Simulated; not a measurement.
# I2Fe, r2SCAN: a self-consistent calculation at fixed positions

Program: an electronic-structure code (development build), plane waves with its own PAW datasets. The cell is a crystal's, with a point defect. It was generated, and needn't be a real material.

## Input

Lengths are in Å, energies in eV and positions fractional. Keys for the starting density, mixing and convergence are left out.

```yaml
crystal:
  lattice:
    - [2.053709, 3.583332, -0.012689]
    - [-2.048071, 3.580077, 0.037373]
    - [-0.083643, 0.023811, 6.8536]
  atoms:
    - { symbol: I, position: [0.028912, 0.978172, 0.91051] }
    - { symbol: I, position: [0.308372, 0.3339, 0.24334] }
    - { symbol: Fe, position: [0.551343, 0.7578, 0.781971] }
kpoints:
  mp_grid: { grid: [5, 5, 3], shift: [0.5, 0.0, 0.5] }
magnetization:
  spin_polarized: false
scf:
  occupations: { method: fermi_dirac }
  lower_state_search: "off"
hamiltonian:
  pseudopotentials: { kind: paw }
  xc: r2scan
basis:
  ecutwfc: 500
```

## Result

- Free energy: -19537.0209 eV per cell, -6512.3403 eV per atom (its zero depends on the PAW datasets)
- Energy extrapolated to zero smearing: -19536.9226 eV per cell
- Valence electrons: 50
- k-points at the start of the run: 38
- Spin: not polarised

Electrons near each atom are the smooth valence density's integral over a sphere (radii in Å: I 1.40, Fe 1.40). The spheres may overlap, only waves up to 11 Å⁻¹ are summed, and the values aren't ionic charges.

| Atom | Electrons |
|---|---|
| I 1 | 15.37 |
| I 2 | 15.05 |
| Fe 3 | 15.74 |

Long-wave Fourier components of the smooth valence density, as its integral over the cell times exp(-iG·r), in electrons:

| h k l | d, Å | Re | Im |
|---|---|---|---|
| 0 0 1 | 6.852 | 16.3 | 7.26 |
| 1 1 0 | 3.582 | -0.23 | -3.13 |
| 1 0 0 | 3.562 | -4.71 | -8.99 |
| 0 1 0 | 3.556 | 6.18 | 4.01 |
| 0 0 2 | 3.426 | -17.7 | 14.1 |
| 0 1 1 | 3.189 | -12.8 | 14.8 |
| 1 0 -1 | 3.183 | 18.6 | 0.41 |
| 1 1 1 | 3.183 | 27.0 | 5.84 |
| 1 1 -1 | 3.165 | -11.6 | -10.4 |
| 1 0 1 | 3.137 | -6.12 | -2.90 |
| 0 1 -1 | 3.125 | 29.8 | -8.16 |
| 0 1 2 | 2.498 | 1.50 | 6.49 |
| 1 0 -2 | 2.491 | 16.0 | 0.41 |
| 1 1 2 | 2.484 | 16.9 | 8.62 |

This state isn't known to be the ground state.
